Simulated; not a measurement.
# In4Li4, PBE: a self-consistent calculation at fixed positions

Program: an electronic-structure code (development build), plane waves with its own PAW datasets. The cell is strained, with displaced atoms. It was generated, and needn't be a real material.

## Input

Lengths are in Å, energies in eV and positions fractional. Keys for the starting density, mixing and convergence are left out.

```yaml
crystal:
  lattice:
    - [-3.424421, 0.007847, 3.24049]
    - [3.703388, -0.055409, 3.519457]
    - [-0.063255, 6.673558, -0.047562]
  atoms:
    - { symbol: In, position: [0.02006, 0.017692, 0.98462] }
    - { symbol: In, position: [0.521231, 0.440462, 0.5051] }
    - { symbol: In, position: [0.973582, 0.499497, 0.256356] }
    - { symbol: In, position: [0.486282, 0.978933, 0.746645] }
    - { symbol: Li, position: [0.017352, 0.989839, 0.46771] }
    - { symbol: Li, position: [0.474925, 0.482726, 0.946932] }
    - { symbol: Li, position: [0.025697, 0.454019, 0.771289] }
    - { symbol: Li, position: [0.481534, 0.015736, 0.245939] }
kpoints:
  mp_grid: { grid: [4, 4, 3], shift: [0.0, 0.0, 0.5] }
magnetization:
  spin_polarized: false
scf:
  occupations: { method: fermi_dirac }
  lower_state_search: "off"
hamiltonian:
  pseudopotentials: { kind: paw }
  xc: pbe
basis:
  ecutwfc: 420
```

## Result

- Free energy: -23211.4791 eV per cell, -2901.4349 eV per atom (its zero depends on the PAW datasets)
- Energy extrapolated to zero smearing: -23211.4506 eV per cell
- Valence electrons: 64
- k-points at the start of the run: 26
- Spin: not polarised

Electrons near each atom are the smooth valence density's integral over a sphere (radii in Å: In 1.40, Li 1.40). The spheres may overlap, only waves up to 11 Å⁻¹ are summed, and the values aren't ionic charges.

| Atom | Electrons |
|---|---|
| In 1 | 11.55 |
| In 2 | 11.55 |
| In 3 | 11.50 |
| In 4 | 11.55 |
| Li 5 | 2.60 |
| Li 6 | 2.63 |
| Li 7 | 2.65 |
| Li 8 | 2.61 |

Long-wave Fourier components of the smooth valence density, as its integral over the cell times exp(-iG·r), in electrons:

| h k l | d, Å | Re | Im |
|---|---|---|---|
| 0 0 1 | 6.672 | -0.43 | 1.79 |
| 0 1 0 | 5.101 | 0.66 | -4.69 |
| 1 0 0 | 4.708 | -0.10 | -0.40 |
| 0 1 -1 | 4.097 | 14.6 | -12.2 |
| 0 1 1 | 4.009 | 13.3 | 15.8 |
| 1 0 1 | 3.851 | 16.7 | -17.1 |
| 1 0 -1 | 3.842 | 11.7 | 12.0 |
| 1 -1 0 | 3.555 | -0.74 | -5.15 |
| 1 1 0 | 3.372 | -0.21 | -3.03 |
| 0 0 2 | 3.336 | -0.66 | 3.77 |
| 1 -1 1 | 3.160 | -1.73 | 5.58 |
| 1 -1 -1 | 3.115 | 3.95 | 2.96 |
| 1 1 -1 | 3.025 | -0.51 | -4.27 |
| 1 1 1 | 2.994 | 0.54 | -1.73 |

This state isn't known to be the ground state.
